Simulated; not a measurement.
# Be5Pd, r2SCAN: a self-consistent calculation at fixed positions

Program: an electronic-structure code (development build), plane waves with its own PAW datasets. The cell is a known structure type with other elements put in, at an estimated volume. It was generated, and needn't be a real material.

## Input

Lengths are in Å, energies in eV and positions fractional. Keys for the starting density, mixing and convergence are left out.

```yaml
crystal:
  lattice:
    - [0.0, 2.97911617, 2.97911617]
    - [2.97911617, 0.0, 2.97911617]
    - [2.97911617, 2.97911617, 0.0]
  atoms:
    - { symbol: Be, position: [0.625, 0.625, 0.625] }
    - { symbol: Be, position: [0.125, 0.625, 0.625] }
    - { symbol: Be, position: [0.625, 0.625, 0.125] }
    - { symbol: Be, position: [0.625, 0.125, 0.625] }
    - { symbol: Pd, position: [0.0, 0.0, 0.0] }
    - { symbol: Be, position: [0.25, 0.25, 0.25] }
kpoints:
  mp_grid: { grid: [5, 5, 5], shift: [0.0, 0.0, 0.0] }
magnetization:
  spin_polarized: false
scf:
  occupations: { method: fermi_dirac }
  lower_state_search: "off"
hamiltonian:
  pseudopotentials: { kind: paw }
  xc: r2scan
basis:
  ecutwfc: 500
```

## Result

- Free energy: -7454.3385 eV per cell, -1242.3898 eV per atom (its zero depends on the PAW datasets)
- Energy extrapolated to zero smearing: -7454.3263 eV per cell
- Valence electrons: 28
- k-points at the start of the run: 10
- Spin: not polarised

Electrons near each atom are the smooth valence density's integral over a sphere (radii in Å: Be 1.31, Pd 1.40). The spheres may overlap, only waves up to 11 Å⁻¹ are summed, and the values aren't ionic charges.

| Atom | Electrons |
|---|---|
| Be 1 | 2.54 |
| Be 2 | 2.54 |
| Be 3 | 2.54 |
| Be 4 | 2.54 |
| Pd 5 | 17.67 |
| Be 6 | 1.96 |

Long-wave Fourier components of the smooth valence density, as its integral over the cell times exp(-iG·r), in electrons:

| h k l | d, Å | Re | Im |
|---|---|---|---|
| 0 0 1 | 3.440 | 11.6 | 0.44 |
| 0 1 0 | 3.440 | 11.6 | 0.44 |
| 1 0 0 | 3.440 | 11.6 | 0.44 |
| 1 1 1 | 3.440 | 11.6 | -0.44 |
| 0 1 1 | 2.979 | 11.0 | 0.00 |
| 1 0 1 | 2.979 | 11.0 | 0.00 |
| 1 1 0 | 2.979 | 11.0 | 0.00 |
| 0 1 -1 | 2.107 | 8.03 | 0.00 |
| 1 0 -1 | 2.107 | 8.03 | 0.00 |
| 1 1 2 | 2.107 | 8.03 | 0.00 |
| 1 2 1 | 2.107 | 8.03 | 0.00 |
| 1 -1 0 | 2.107 | 8.03 | 0.00 |
| 2 1 1 | 2.107 | 8.03 | 0.00 |
| 0 1 2 | 1.796 | 6.03 | -0.10 |

This state isn't known to be the ground state.
